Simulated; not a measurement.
# Hg4Hf2Se6, r2SCAN with spin-orbit coupling: a self-consistent calculation at fixed positions

Program: an electronic-structure code (development build), plane waves with its own PAW datasets. The cell is a known structure type with other elements put in, then strained and with its atoms displaced. It was generated, and needn't be a real material.

## Input

Lengths are in Å, energies in eV and positions fractional. Keys for the starting density, mixing and convergence are left out.

```yaml
crystal:
  lattice:
    - [8.048444, 0.037086, 0.091753]
    - [0.017652, 3.704249, -0.010647]
    - [-1.238171, -0.035145, 10.193666]
  atoms:
    - { symbol: Hg, position: [0.063679, 0.275238, 0.653356] }
    - { symbol: Hg, position: [0.939508, 0.76282, 0.344164] }
    - { symbol: Hg, position: [0.75386, 0.256506, 0.006428] }
    - { symbol: Hg, position: [0.242413, 0.740999, 0.985302] }
    - { symbol: Hf, position: [0.410523, 0.215607, 0.322661] }
    - { symbol: Hf, position: [0.593665, 0.748374, 0.653059] }
    - { symbol: Se, position: [0.141896, 0.260232, 0.197648] }
    - { symbol: Se, position: [0.875431, 0.732246, 0.824142] }
    - { symbol: Se, position: [0.439874, 0.262065, 0.786096] }
    - { symbol: Se, position: [0.55515, 0.758466, 0.202235] }
    - { symbol: Se, position: [0.672396, 0.253172, 0.516154] }
    - { symbol: Se, position: [0.3069, 0.719287, 0.504834] }
kpoints:
  mp_grid: { grid: [3, 5, 2], shift: [0.0, 0.0, 0.0] }
magnetization:
  noncollinear: true
  spin_orbit: true
scf:
  occupations: { method: methfessel_paxton, width: 0.01 }
hamiltonian:
  pseudopotentials: { kind: paw_fr }
  xc: r2scan
basis:
  ecutwfc: 500
```

## Result

- Free energy: -119481.8229 eV per cell, -9956.8186 eV per atom (its zero depends on the PAW datasets)
- Energy extrapolated to zero smearing: -119481.8229 eV per cell
- Valence electrons: 228
- k-points at the start of the run: 16
- Spin: spinor wavefunctions, with every site's spin moment under 0.01 μB

Electrons near each atom are the smooth valence density's integral over a sphere (radii in Å: Hg 1.40, Hf 1.40, Se 1.40). The spheres may overlap, only waves up to 11 Å⁻¹ are summed, and the values aren't ionic charges.

| Atom | Electrons |
|---|---|
| Hg 1 | 18.44 |
| Hg 2 | 18.46 |
| Hg 3 | 18.44 |
| Hg 4 | 18.45 |
| Hf 5 | 24.05 |
| Hf 6 | 24.10 |
| Se 7 | 15.10 |
| Se 8 | 14.95 |
| Se 9 | 15.05 |
| Se 10 | 15.17 |
| Se 11 | 15.40 |
| Se 12 | 15.14 |

Long-wave Fourier components of the smooth valence density, as its integral over the cell times exp(-iG·r), in electrons:

| h k l | d, Å | Re | Im |
|---|---|---|---|
| 0 0 1 | 10.207 | -19.4 | 0.41 |
| 1 0 0 | 8.001 | -25.3 | -2.19 |
| 1 0 -1 | 6.660 | 34.1 | -0.73 |
| 1 0 1 | 5.987 | -4.12 | 1.61 |
| 0 0 2 | 5.104 | -15.8 | -4.39 |
| 1 0 -2 | 4.533 | 0.61 | -2.74 |
| 1 0 2 | 4.104 | 10.9 | 13.0 |
| 2 0 0 | 4.000 | 7.55 | -2.84 |
| 2 0 -1 | 3.871 | -39.7 | 6.95 |
| 0 1 0 | 3.704 | -3.54 | 0.32 |
| 2 0 1 | 3.594 | -17.6 | 4.15 |
| 0 1 -1 | 3.489 | 8.24 | 8.52 |
| 0 1 1 | 3.475 | -9.69 | -8.78 |
| 0 0 3 | 3.402 | 29.1 | 18.5 |

This state isn't known to be the ground state.
